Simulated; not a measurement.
# Fe2S2, a composed functional: a self-consistent calculation at fixed positions

Program: an electronic-structure code (development build), plane waves with its own PAW datasets. The cell is a known structure type with other elements put in, then strained and with its atoms displaced. It was generated, and needn't be a real material.

## Input

Lengths are in Å, energies in eV and positions fractional. Keys for the starting density, mixing and convergence are left out.

```yaml
crystal:
  lattice:
    - [1.741853, 3.002898, -0.023086]
    - [-1.730906, 2.996578, -0.015788]
    - [-0.011956, -0.036766, 5.64738]
  atoms:
    - { symbol: Fe, position: [0.031224, 0.906746, 0.002903], spin: 4.0 }
    - { symbol: Fe, position: [0.062873, 0.935139, 0.509984], spin: -4.0 }
    - { symbol: S, position: [0.333817, 0.363958, 0.28691], spin: 0.0 }
    - { symbol: S, position: [0.737622, 0.681251, 0.726778], spin: 0.0 }
kpoints:
  mp_grid: { grid: [6, 6, 3], shift: [0, 0, 0] }
magnetization:
  spin_polarized: true
scf:
  occupations: { method: fermi_dirac, width: 0.103 }
hamiltonian:
  pseudopotentials: { kind: paw }
  xc:
    exchange: pbe
    correlation: pbe
    exx: { coeff: 0.102, omega: 0.137 }
basis:
  ecutwfc: 420
```

## Result

- Free energy: -10764.6899 eV per cell, -2691.1725 eV per atom (its zero depends on the PAW datasets)
- Energy extrapolated to zero smearing: -10764.6743 eV per cell
- Valence electrons: 44
- k-points at the start of the run: 56
- Spin: collinear
- Total spin moment of the cell: about 0.1 μB

Electrons near each atom are the smooth valence density's integral over a sphere (radii in Å: Fe 1.40, S 1.32). The spheres may overlap, only waves up to 11 Å⁻¹ are summed, and the values aren't ionic charges. The spin moments are the program's own, from other spheres that don't overlap.

| Atom | Electrons | Spin moment, μB |
|---|---|---|
| Fe 1 | 15.46 | 2.98 |
| Fe 2 | 16.02 | -2.77 |
| S 3 | 5.63 | -0.03 |
| S 4 | 5.69 | 0.00 |

Long-wave Fourier components of the smooth valence density, as the integral over the cell of the density times exp(-iG·r), in electrons:

| h k l | d, Å | Re | Im |
|---|---|---|---|
| 0 0 1 | 5.647 | -1.78 | 0.72 |
| 1 0 0 | 3.010 | 20.2 | -6.26 |
| 0 1 0 | 3.001 | 17.0 | 11.3 |
| 1 1 0 | 2.999 | 18.7 | 5.76 |
| 0 0 2 | 2.824 | 17.5 | -1.39 |
| 1 0 -1 | 2.668 | 4.48 | 0.86 |
| 1 1 -1 | 2.663 | -3.36 | 4.28 |
| 0 1 -1 | 2.653 | 3.07 | 0.77 |
| 0 1 1 | 2.647 | -4.06 | 2.66 |
| 1 0 1 | 2.645 | -2.59 | 3.39 |
| 1 1 1 | 2.635 | 2.50 | 2.91 |
| 1 0 -2 | 2.070 | 16.7 | -3.68 |
| 1 1 -2 | 2.069 | 18.0 | 4.38 |
| 0 1 -2 | 2.059 | 14.8 | 9.48 |

This state isn't known to be the ground state. A hybrid can settle in a wrong state on a partly filled d or f shell, so these values are doubtful.
